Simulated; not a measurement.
# F6KAgCs2, PBE: a self-consistent calculation at fixed positions

Program: an electronic-structure code (development build), plane waves with its own PAW datasets. The cell is strained, with displaced atoms. It was generated, and needn't be a real material.

## Input

Lengths are in Å, energies in eV and positions fractional. Keys for the starting density, mixing and convergence are left out.

```yaml
crystal:
  lattice:
    - [0.000946, 4.594832, 4.592931]
    - [4.596111, -0.002375, 4.596252]
    - [4.59529, 4.59733, -0.001553]
  atoms:
    - { symbol: F, position: [0.76594, 0.23783, 0.221594] }
    - { symbol: F, position: [0.231356, 0.777692, 0.222353] }
    - { symbol: F, position: [0.222892, 0.766754, 0.780531] }
    - { symbol: F, position: [0.759338, 0.235501, 0.767094] }
    - { symbol: F, position: [0.229589, 0.234646, 0.774269] }
    - { symbol: F, position: [0.773943, 0.765063, 0.230244] }
    - { symbol: K, position: [0.497105, 0.512885, 0.49133] }
    - { symbol: Ag, position: [0.008209, 0.010239, 0.983687] }
    - { symbol: Cs, position: [0.257544, 0.240348, 0.237236] }
    - { symbol: Cs, position: [0.75221, 0.746516, 0.745261] }
kpoints:
  mp_grid: { grid: [4, 4, 4], shift: [0.0, 0.5, 0.5] }
magnetization:
  spin_polarized: false
scf:
  occupations: { method: fermi_dirac, width: 0.0368 }
  lower_state_search: "off"
hamiltonian:
  pseudopotentials: { kind: paw }
  xc: pbe
basis:
  ecutwfc: 420
```

## Result

- Free energy: -25324.3327 eV per cell, -2532.4333 eV per atom (its zero depends on the PAW datasets)
- Energy extrapolated to zero smearing: -25324.2975 eV per cell
- Valence electrons: 88
- k-points at the start of the run: 32
- Spin: not polarised

Electrons near each atom are the smooth valence density's integral over a sphere (radii in Å: F 0.96, K 1.40, Ag 1.40, Cs 1.40). The spheres may overlap, only waves up to 11 Å⁻¹ are summed, and the values aren't ionic charges.

| Atom | Electrons |
|---|---|
| F 1 | 6.64 |
| F 2 | 6.65 |
| F 3 | 6.65 |
| F 4 | 6.64 |
| F 5 | 6.66 |
| F 6 | 6.64 |
| K 7 | 7.95 |
| Ag 8 | 18.05 |
| Cs 9 | 6.69 |
| Cs 10 | 6.69 |

Long-wave Fourier components of the smooth valence density, as the integral over the cell of the density times exp(-iG·r), in electrons:

| h k l | d, Å | Re | Im |
|---|---|---|---|
| 0 1 0 | 5.309 | 13.4 | -0.53 |
| 0 0 1 | 5.308 | 15.3 | 1.26 |
| 1 1 1 | 5.306 | 13.0 | -0.14 |
| 1 0 0 | 5.304 | 13.5 | -0.84 |
| 1 0 1 | 4.597 | 24.5 | 0.27 |
| 1 1 0 | 4.595 | 24.4 | -2.08 |
| 0 1 1 | 4.595 | 24.7 | -0.65 |
| 0 1 -1 | 3.252 | 14.5 | -2.44 |
| 1 1 2 | 3.250 | 14.8 | 1.13 |
| 1 -1 0 | 3.250 | 14.6 | -1.27 |
| 1 2 1 | 3.250 | 14.4 | -0.73 |
| 1 0 -1 | 3.249 | 14.9 | -3.33 |
| 2 1 1 | 3.248 | 14.5 | -0.16 |
| 1 -1 1 | 2.773 | 4.66 | 0.24 |

This state isn't known to be the ground state.
